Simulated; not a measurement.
# Au2Na2Sb2, HSE06: a self-consistent calculation at fixed positions

Program: an electronic-structure code (development build), plane waves with its own PAW datasets. The cell is a known structure type with other elements put in, then strained and with its atoms displaced. It was generated, and needn't be a real material.

## Input

Lengths are in Å, energies in eV and positions fractional. Keys for the starting density, mixing and convergence are left out.

```yaml
crystal:
  lattice:
    - [4.752854, 0.04628, 0.020535]
    - [0.04628, 4.692194, -0.029874]
    - [0.033718, -0.049052, 7.78467]
  atoms:
    - { symbol: Au, position: [0.034804, 0.977262, 0.989706] }
    - { symbol: Au, position: [0.52913, 0.485715, 0.021724] }
    - { symbol: Na, position: [0.471609, 0.97561, 0.624667] }
    - { symbol: Na, position: [0.996373, 0.478527, 0.36776] }
    - { symbol: Sb, position: [0.473208, 0.996816, 0.247614] }
    - { symbol: Sb, position: [0.963633, 0.450634, 0.775227] }
kpoints:
  mp_grid: { grid: [2, 3, 2], shift: [0, 0, 0] }
magnetization:
  spin_polarized: false
scf:
  occupations: { method: fermi_dirac, width: 0.0796 }
hamiltonian:
  pseudopotentials: { kind: paw }
  xc: hse06
basis:
  ecutwfc: 420
```

## Result

The hybrid ran on the mesh above. Its free energy and density were then corrected to a 4×4×3 mesh, by adding the change that a PBE run showed between the two meshes.

- Free energy: -42255.8954 eV per cell, -7042.6492 eV per atom (its zero depends on the PAW datasets)
- Valence electrons: 86
- k-points at the start of the run: 8
- Spin: not polarised

Electrons near each atom are the smooth valence density's integral over a sphere (radii in Å: Au 1.40, Na 1.40, Sb 1.40). The spheres may overlap, only waves up to 11 Å⁻¹ are summed, and the values aren't ionic charges.

| Atom | Electrons |
|---|---|
| Au 1 | 17.70 |
| Au 2 | 17.70 |
| Na 3 | 8.21 |
| Na 4 | 8.19 |
| Sb 5 | 12.98 |
| Sb 6 | 12.98 |

Long-wave Fourier components of the smooth valence density, as its integral over the cell times exp(-iG·r), in electrons:

| h k l | d, Å | Re | Im |
|---|---|---|---|
| 0 0 1 | 7.784 | 25.8 | -1.72 |
| 1 0 0 | 4.752 | -0.14 | -1.04 |
| 0 1 0 | 4.691 | 0.47 | -2.41 |
| 1 0 1 | 4.072 | -0.96 | 14.3 |
| 0 1 -1 | 4.041 | -3.36 | 7.89 |
| 1 0 -1 | 4.040 | 4.31 | -12.8 |
| 0 1 1 | 3.995 | -0.04 | -7.53 |
| 0 0 2 | 3.892 | 6.22 | 1.01 |
| 1 1 0 | 3.372 | -5.60 | -12.4 |
| 1 -1 0 | 3.306 | -8.60 | -7.97 |
| 1 1 -1 | 3.097 | 28.0 | -1.30 |
| 1 1 1 | 3.091 | 35.1 | 0.27 |
| 1 -1 1 | 3.060 | 28.7 | -8.30 |
| 1 -1 -1 | 3.026 | 31.5 | -7.03 |

This state isn't known to be the ground state.
